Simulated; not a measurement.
# EuGeS4Li2, r2SCAN +U: a self-consistent calculation at fixed positions

Program: an electronic-structure code (development build), plane waves with its own PAW datasets. The cell is a slab in vacuum. It was generated, and needn't be a real material.

## Input

Lengths are in Å, energies in eV and positions fractional. Keys for the starting density, mixing and convergence are left out.

```yaml
crystal:
  lattice:
    - [6.115926, 0.0, 0.0]
    - [-2.607346, 5.574547, 0.0]
    - [0.0, 0.0, 21.03399075]
  atoms:
    - { symbol: Eu, position: [0.747578, 0.285116, 0.53508922] }
    - { symbol: Ge, position: [0.447226, 0.562417, 0.42394921] }
    - { symbol: S, position: [0.422125, 0.196808, 0.40410781] }
    - { symbol: S, position: [0.074631, 0.558095, 0.4281371] }
    - { symbol: S, position: [0.648502, 0.746825, 0.50839027] }
    - { symbol: S, position: [0.16743, 0.19251, 0.56824006] }
    - { symbol: Li, position: [0.103761, 0.914763, 0.48151136] }
    - { symbol: Li, position: [0.355867, 0.59624, 0.59589219] }
kpoints:
  mp_grid: { grid: [3, 3, 1], shift: [0.0, 0.0, 0.0] }
magnetization:
  spin_polarized: false
scf:
  occupations: { method: fermi_dirac }
hamiltonian:
  pseudopotentials: { kind: paw }
  xc: r2scan
  hubbard:
    projectors: atomic
    sites: [{ species: Eu, l: f, u: 4.08, j: 0.61 }]
efield:
  axis: 3
  dipole_correction: true
  amplitude: 0.295
basis:
  ecutwfc: 500
```

## Result

- Free energy: -17115.9640 eV per cell, -2139.4955 eV per atom (its zero depends on the PAW datasets)
- Energy extrapolated to zero smearing: -17115.8605 eV per cell
- Valence electrons: 61
- k-points at the start of the run: 5
- Spin: not polarised

Electrons near each atom are the smooth valence density's integral over a sphere (radii in Å: Eu 1.40, Ge 1.40, S 1.32, Li 1.40). The spheres may overlap, only waves up to 11 Å⁻¹ are summed, and the values aren't ionic charges.

| Atom | Electrons |
|---|---|
| Eu 1 | 14.50 |
| Ge 2 | 13.08 |
| S 3 | 5.22 |
| S 4 | 5.28 |
| S 5 | 5.41 |
| S 6 | 5.27 |
| Li 7 | 2.78 |
| Li 8 | 2.60 |

Eigenvalues of the Hubbard occupation matrices (for one spin):

- Eu 1 4f: 0.00 0.00 0.01 0.24 1.00 1.00 1.00

Long-wave Fourier components of the smooth valence density, as the integral over the cell of the density times exp(-iG·r), in electrons:

| h k l | d, Å | Re | Im |
|---|---|---|---|
| 0 0 1 | 21.034 | -55.4 | -4.76 |
| 0 0 2 | 10.517 | 40.7 | 7.24 |
| 0 0 3 | 7.011 | -21.9 | -6.29 |
| 0 1 0 | 5.574 | -15.3 | -9.07 |
| 1 0 0 | 5.540 | -11.3 | 1.39 |
| 0 1 1 | 5.388 | 17.8 | 13.3 |
| 0 1 -1 | 5.388 | 9.24 | 3.23 |
| 1 0 1 | 5.357 | 5.28 | 2.76 |
| 1 0 -1 | 5.357 | 14.2 | -8.40 |
| 0 0 4 | 5.258 | 4.42 | 2.28 |
| 1 -1 0 | 5.176 | 1.86 | 4.21 |
| 1 -1 1 | 5.026 | -1.09 | -6.65 |
| 1 -1 -1 | 5.026 | -0.88 | -0.81 |
| 0 1 2 | 4.925 | -17.1 | -14.9 |

This state isn't known to be the ground state. Spin polarisation was switched off, and a magnetic state may lie much lower.
